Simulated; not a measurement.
# Er2N2, r2SCAN +U: a self-consistent calculation at fixed positions

Program: an electronic-structure code (development build), plane waves with its own PAW datasets. The cell is a known structure type with other elements put in, at an estimated volume. It was generated, and needn't be a real material.

## Input

Lengths are in Å, energies in eV and positions fractional. Keys for the starting density, mixing and convergence are left out.

```yaml
crystal:
  lattice:
    - [0.0, 4.831426, 4.831426]
    - [2.415713, 0.0, 2.415713]
    - [2.415713, 2.415713, 0.0]
  atoms:
    - { symbol: Er, position: [0.0, 0.0, 0.0], spin: 3.0 }
    - { symbol: Er, position: [0.5, 0.0, 0.0], spin: -3.0 }
    - { symbol: "N", position: [0.25, 0.5, 0.5], spin: 0.0 }
    - { symbol: "N", position: [0.75, 0.5, 0.5], spin: 0.0 }
kpoints:
  mp_grid: { grid: [3, 6, 6], shift: [0.5, 0.0, 0.0] }
magnetization:
  spin_polarized: true
scf:
  occupations: { method: fermi_dirac }
hamiltonian:
  pseudopotentials: { kind: paw }
  xc: r2scan
  hubbard:
    projectors: all-electron-ortho-atomic
    sites: [{ species: Er, l: f, u_eff: 3.25 }]
basis:
  ecutwfc: 500
```

## Result

- Free energy: -24976.5476 eV per cell, -6244.1369 eV per atom (its zero depends on the PAW datasets)
- Energy extrapolated to zero smearing: -24976.5474 eV per cell
- Valence electrons: 54
- k-points at the start of the run: 16
- Spin: collinear
- Total spin moment of the cell: about 0.0 μB

Electrons near each atom are the smooth valence density's integral over a sphere (radii in Å: Er 1.40, N 1.02). The spheres may overlap, only waves up to 11 Å⁻¹ are summed, and the values aren't ionic charges. The spin moments are the program's own, from other spheres that don't overlap.

| Atom | Electrons | Spin moment, μB |
|---|---|---|
| Er 1 | 20.00 | 2.99 |
| Er 2 | 20.00 | -2.99 |
| N 3 | 4.90 | 0.00 |
| N 4 | 4.90 | 0.00 |

Long-wave Fourier components of the smooth valence density, as its integral over the cell times exp(-iG·r), in electrons:

| h k l | d, Å | Re | Im |
|---|---|---|---|
| 0 0 1 | 2.789 | 20.8 | 0.00 |
| 0 1 0 | 2.789 | 20.8 | 0.00 |
| 2 0 0 | 2.789 | 20.8 | 0.00 |
| 2 1 1 | 2.789 | 20.8 | 0.00 |
| 0 1 1 | 2.416 | 30.2 | 0.00 |
| 2 0 1 | 2.416 | 30.2 | 0.00 |
| 2 1 0 | 2.416 | 30.2 | 0.00 |
| 2 2 1 | 1.708 | 19.2 | 0.00 |
| 4 1 1 | 1.708 | 19.2 | 0.00 |
| 0 1 -1 | 1.708 | 19.2 | 0.00 |
| 2 0 -1 | 1.708 | 19.2 | 0.00 |
| 2 1 2 | 1.708 | 19.2 | 0.00 |
| 2 -1 0 | 1.708 | 19.2 | 0.00 |
| 0 1 2 | 1.457 | 10.7 | 0.00 |

This state isn't known to be the ground state. An open f shell has many self-consistent states, and a run often ends in a higher one.
